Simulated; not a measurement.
# Hg2Cr4O8, a composed functional: a self-consistent calculation at fixed positions

Program: an electronic-structure code (development build), plane waves with its own PAW datasets. The cell is disordered. It was generated, and needn't be a real material.

## Input

Lengths are in Å, energies in eV and positions fractional. Keys for the starting density, mixing and convergence are left out.

```yaml
crystal:
  lattice:
    - [5.052929, 0.355003, -0.397274]
    - [-0.276151, 5.464009, 1.014958]
    - [1.10006, -0.165212, 5.873232]
  atoms:
    - { symbol: Hg, position: [0.271266, 0.971287, 0.631861] }
    - { symbol: Hg, position: [0.214001, 0.585753, 0.423273] }
    - { symbol: Cr, position: [0.522844, 0.687701, 0.943797] }
    - { symbol: Cr, position: [0.297427, 0.260104, 0.946654] }
    - { symbol: Cr, position: [0.809522, 0.096438, 0.923902] }
    - { symbol: Cr, position: [0.578142, 0.25533, 0.314417] }
    - { symbol: O, position: [0.874603, 0.421948, 0.645767] }
    - { symbol: O, position: [0.906236, 0.749461, 0.710669] }
    - { symbol: O, position: [0.53268, 0.444725, 0.631333] }
    - { symbol: O, position: [0.940778, 0.930743, 0.28896] }
    - { symbol: O, position: [0.761572, 0.643096, 0.246759] }
    - { symbol: O, position: [0.297508, 0.919783, 0.190063] }
    - { symbol: O, position: [0.869568, 0.073947, 0.543595] }
    - { symbol: O, position: [0.978349, 0.406157, 0.174532] }
kpoints:
  mp_grid: { grid: [4, 3, 3], shift: [0.0, 0.0, 0.0] }
magnetization:
  spin_polarized: false
scf:
  occupations: { method: fermi_dirac }
  lower_state_search: "off"
hamiltonian:
  pseudopotentials: { kind: paw }
  xc:
    exchange: { pbe: { weight: 1.0, kappa: 1.192, mu: 0.233 } }
    correlation: lda
basis:
  ecutwfc: 420
```

## Result

- Free energy: -46113.8400 eV per cell, -3293.8457 eV per atom (its zero depends on the PAW datasets)
- Energy extrapolated to zero smearing: -46113.5532 eV per cell
- Valence electrons: 144
- k-points at the start of the run: 19
- Spin: not polarised

Electrons near each atom are the smooth valence density's integral over a sphere (radii in Å: Hg 1.40, Cr 1.40, O 0.95). The spheres may overlap, only waves up to 11 Å⁻¹ are summed, and the values aren't ionic charges.

| Atom | Electrons |
|---|---|
| Hg 1 | 18.86 |
| Hg 2 | 18.77 |
| Cr 3 | 13.00 |
| Cr 4 | 13.19 |
| Cr 5 | 13.01 |
| Cr 6 | 13.07 |
| O 7 | 5.46 |
| O 8 | 5.50 |
| O 9 | 5.53 |
| O 10 | 5.42 |
| O 11 | 5.42 |
| O 12 | 5.54 |
| O 13 | 5.49 |
| O 14 | 5.50 |

Long-wave Fourier components of the smooth valence density, as its integral over the cell times exp(-iG·r), in electrons:

| h k l | d, Å | Re | Im |
|---|---|---|---|
| 0 0 1 | 5.884 | -8.29 | 1.77 |
| 0 1 0 | 5.507 | 3.00 | -3.37 |
| 1 0 0 | 5.053 | -4.12 | -11.0 |
| 0 1 1 | 4.343 | 4.35 | 4.51 |
| 1 0 1 | 4.048 | -7.25 | 11.9 |
| 0 1 -1 | 3.761 | 5.84 | -19.8 |
| 1 -1 0 | 3.742 | -1.87 | -4.18 |
| 1 1 0 | 3.705 | 13.6 | 2.30 |
| 1 0 -1 | 3.649 | -12.1 | 12.9 |
| 1 1 1 | 3.413 | 2.88 | -11.4 |
| 1 -1 -1 | 3.186 | 18.0 | 6.23 |
| 1 -1 1 | 3.130 | 17.7 | 26.0 |
| 0 0 2 | 2.942 | 4.01 | 6.29 |
| 1 1 -1 | 2.916 | -26.4 | -9.06 |

This state isn't known to be the ground state.
